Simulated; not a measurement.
# SrGe2Cd2, r2SCAN: a self-consistent calculation at fixed positions

Program: an electronic-structure code (development build), plane waves with its own PAW datasets. The cell is disordered. It was generated, and needn't be a real material.

## Input

Lengths are in Å, energies in eV and positions fractional. Keys for the starting density, mixing and convergence are left out.

```yaml
crystal:
  lattice:
    - [4.081105, 0.205931, 0.215242]
    - [0.064622, 5.329867, 0.594639]
    - [-0.213543, 0.728455, 6.179564]
  atoms:
    - { symbol: Sr, position: [0.213252, 0.366561, 0.079855] }
    - { symbol: Ge, position: [0.694472, 0.694234, 0.749157] }
    - { symbol: Ge, position: [0.227517, 0.544112, 0.527547] }
    - { symbol: Cd, position: [0.748983, 0.885585, 0.27976] }
    - { symbol: Cd, position: [0.755718, 0.199548, 0.710499] }
kpoints:
  mp_grid: { grid: [5, 4, 3], shift: [0.5, 0.0, 0.5] }
magnetization:
  spin_polarized: false
scf:
  occupations: { method: fermi_dirac }
  lower_state_search: "off"
hamiltonian:
  pseudopotentials: { kind: paw }
  xc: r2scan
basis:
  ecutwfc: 500
```

## Result

- Free energy: -28697.5681 eV per cell, -5739.5136 eV per atom (its zero depends on the PAW datasets)
- Energy extrapolated to zero smearing: -28697.5458 eV per cell
- Valence electrons: 78
- k-points at the start of the run: 31
- Spin: not polarised

Electrons near each atom are the smooth valence density's integral over a sphere (radii in Å: Sr 1.40, Ge 1.40, Cd 1.40). The spheres may overlap, only waves up to 11 Å⁻¹ are summed, and the values aren't ionic charges.

| Atom | Electrons |
|---|---|
| Sr 1 | 8.08 |
| Ge 2 | 12.94 |
| Ge 3 | 12.92 |
| Cd 4 | 18.71 |
| Cd 5 | 18.76 |

Long-wave Fourier components of the smooth valence density, as its integral over the cell times exp(-iG·r), in electrons:

| h k l | d, Å | Re | Im |
|---|---|---|---|
| 0 0 1 | 6.065 | -13.3 | 10.7 |
| 0 1 0 | 5.214 | -2.33 | 4.28 |
| 0 1 1 | 4.483 | 15.5 | -16.7 |
| 1 0 0 | 4.082 | -0.39 | 25.2 |
| 0 1 -1 | 3.576 | -7.39 | 5.36 |
| 1 0 1 | 3.401 | -10.7 | -3.80 |
| 1 0 -1 | 3.373 | 9.68 | 2.76 |
| 1 1 0 | 3.319 | -6.70 | 20.8 |
| 1 -1 0 | 3.119 | 4.66 | 28.3 |
| 1 1 1 | 3.116 | 5.84 | 5.99 |
| 0 0 2 | 3.032 | -22.6 | -8.79 |
| 1 -1 -1 | 2.930 | 1.68 | 4.50 |
| 0 1 2 | 2.922 | -30.9 | 1.78 |
| 1 1 -1 | 2.743 | -17.0 | -24.7 |

This state isn't known to be the ground state.
